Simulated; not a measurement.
# S8O2P2, a composed functional: a self-consistent calculation at fixed positions

Program: an electronic-structure code (development build), plane waves with its own PAW datasets. The cell is a slab in vacuum. It was generated, and needn't be a real material.

## Input

Lengths are in Å, energies in eV and positions fractional. Keys for the starting density, mixing and convergence are left out.

```yaml
crystal:
  lattice:
    - [6.665008, 0.0, 0.0]
    - [1.678565, 7.308784, 0.0]
    - [0.0, 0.0, 21.73599198]
  atoms:
    - { symbol: S, position: [0.342864, 0.386998, 0.57425808] }
    - { symbol: S, position: [0.925946, 0.627115, 0.60894354] }
    - { symbol: S, position: [0.070732, 0.718935, 0.48154327] }
    - { symbol: S, position: [0.053337, 0.293005, 0.4481054] }
    - { symbol: S, position: [0.61914, 0.673884, 0.50387155] }
    - { symbol: S, position: [0.529474, 0.332839, 0.42610508] }
    - { symbol: O, position: [0.068534, 0.005773, 0.46135324] }
    - { symbol: O, position: [0.639054, 0.512951, 0.58777035] }
    - { symbol: S, position: [0.30955, 0.995423, 0.39105646] }
    - { symbol: S, position: [0.835516, 0.019841, 0.53922327] }
    - { symbol: P, position: [0.28306, 0.25213, 0.39480269] }
    - { symbol: P, position: [0.850587, 0.753361, 0.53696282] }
kpoints:
  mp_grid: { grid: [3, 3, 1], shift: [0.5, 0.5, 0.0] }
magnetization:
  spin_polarized: false
scf:
  occupations: { method: fermi_dirac }
  lower_state_search: "off"
hamiltonian:
  pseudopotentials: { kind: paw }
  xc:
    exchange: { pbe: { weight: 1.0, kappa: 0.944, mu: 0.1195 } }
    correlation: pbesol
efield:
  axis: 3
  dipole_correction: true
basis:
  ecutwfc: 420
```

## Result

- Free energy: -9661.6149 eV per cell, -805.1346 eV per atom (its zero depends on the PAW datasets)
- Energy extrapolated to zero smearing: -9661.4701 eV per cell
- Valence electrons: 70
- k-points at the start of the run: 5
- Spin: not polarised

Electrons near each atom are the smooth valence density's integral over a sphere (radii in Å: S 1.32, O 0.95, P 1.39). The spheres may overlap, only waves up to 11 Å⁻¹ are summed, and the values aren't ionic charges.

| Atom | Electrons |
|---|---|
| S 1 | 4.71 |
| S 2 | 5.47 |
| S 3 | 5.46 |
| S 4 | 5.42 |
| S 5 | 5.36 |
| S 6 | 5.27 |
| O 7 | 5.31 |
| O 8 | 5.22 |
| S 9 | 5.43 |
| S 10 | 5.30 |
| P 11 | 5.78 |
| P 12 | 6.71 |

Long-wave Fourier components of the smooth valence density, as its integral over the cell times exp(-iG·r), in electrons:

| h k l | d, Å | Re | Im |
|---|---|---|---|
| 0 0 1 | 21.736 | -62.2 | -1.12 |
| 0 0 2 | 10.868 | 42.4 | 1.62 |
| 0 1 0 | 7.309 | -4.47 | 0.24 |
| 0 0 3 | 7.245 | -18.9 | -1.47 |
| 0 1 1 | 6.928 | -3.84 | -9.72 |
| 0 1 -1 | 6.928 | 10.8 | 7.48 |
| 1 0 0 | 6.496 | 5.95 | -0.42 |
| 1 0 1 | 6.224 | -15.8 | 0.68 |
| 1 0 -1 | 6.224 | 3.36 | -1.81 |
| 0 1 2 | 6.065 | 10.8 | 16.8 |
| 0 1 -2 | 6.065 | -12.4 | -9.92 |
| 1 0 2 | 5.576 | 22.3 | 1.92 |
| 1 0 -2 | 5.576 | -8.31 | 3.70 |
| 1 1 0 | 5.506 | -1.56 | 1.29 |

This state isn't known to be the ground state.
